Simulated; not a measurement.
# Pr2Co2AlC, r2SCAN: a self-consistent calculation at fixed positions

Program: an electronic-structure code (development build), plane waves with its own PAW datasets. The cell matches entry 7713550 of the Crystallography Open Database, at 1.004 times its volume per atom.

## Input

Lengths are in Å, energies in eV and positions fractional. Keys for the starting density, mixing and convergence are left out.

```yaml
crystal:
  lattice:
    - [-2.067476, 3.062007, 4.428373]
    - [4.134951, 0.0, 0.0]
    - [2.067476, 3.062007, -4.428373]
  atoms:
    - { symbol: Pr, position: [0.19019, 0.69019, 0.80981] }
    - { symbol: Pr, position: [0.80981, 0.30981, 0.19019] }
    - { symbol: Co, position: [0.29263, 0.0, 0.29263] }
    - { symbol: Co, position: [0.70737, 0.0, 0.70737] }
    - { symbol: Al, position: [0.5, 0.5, 0.5] }
    - { symbol: C, position: [0.0, 0.0, 0.0] }
kpoints:
  mp_grid: { grid: [4, 5, 4], shift: [0.0, 0.5, 0.0] }
magnetization:
  spin_polarized: false
scf:
  occupations: { method: fermi_dirac }
  lower_state_search: standard
hamiltonian:
  pseudopotentials: { kind: paw }
  xc: r2scan
basis:
  ecutwfc: 500
```

## Result

- Free energy: -24951.7137 eV per cell, -4158.6190 eV per atom (its zero depends on the PAW datasets)
- Energy extrapolated to zero smearing: -24951.3380 eV per cell
- Valence electrons: 67
- k-points at the start of the run: 27
- Spin: not polarised

Electrons near each atom are the smooth valence density's integral over a sphere (radii in Å: Pr 1.40, Co 1.39, Al 1.40, C 1.06). The spheres may overlap, only waves up to 11 Å⁻¹ are summed, and the values aren't ionic charges.

| Atom | Electrons |
|---|---|
| Pr 1 | 10.40 |
| Pr 2 | 10.40 |
| Co 3 | 17.20 |
| Co 4 | 17.20 |
| Al 5 | 2.28 |
| C 6 | 3.97 |

Long-wave Fourier components of the smooth valence density, as its integral over the cell times exp(-iG·r), in electrons:

| h k l | d, Å | Re | Im |
|---|---|---|---|
| 0 0 1 | 5.037 | 0.34 | 0.00 |
| 1 0 0 | 5.037 | 0.34 | 0.00 |
| 1 0 -1 | 4.428 | 21.9 | 0.00 |
| 0 1 0 | 3.747 | 24.4 | 0.00 |
| 1 -1 -1 | 3.747 | 24.4 | 0.00 |
| 0 1 1 | 3.427 | -16.9 | 0.00 |
| 1 -1 0 | 3.427 | -16.9 | 0.00 |
| 1 0 1 | 3.062 | -7.48 | 0.00 |
| 0 1 -1 | 2.710 | 3.08 | 0.00 |
| 1 1 0 | 2.710 | 3.08 | 0.00 |
| 1 -1 -2 | 2.710 | 3.08 | 0.00 |
| 2 -1 -1 | 2.710 | 3.08 | 0.00 |
| 1 0 -2 | 2.659 | -12.7 | 0.00 |
| 2 0 -1 | 2.659 | -12.7 | 0.00 |

This state isn't known to be the ground state.
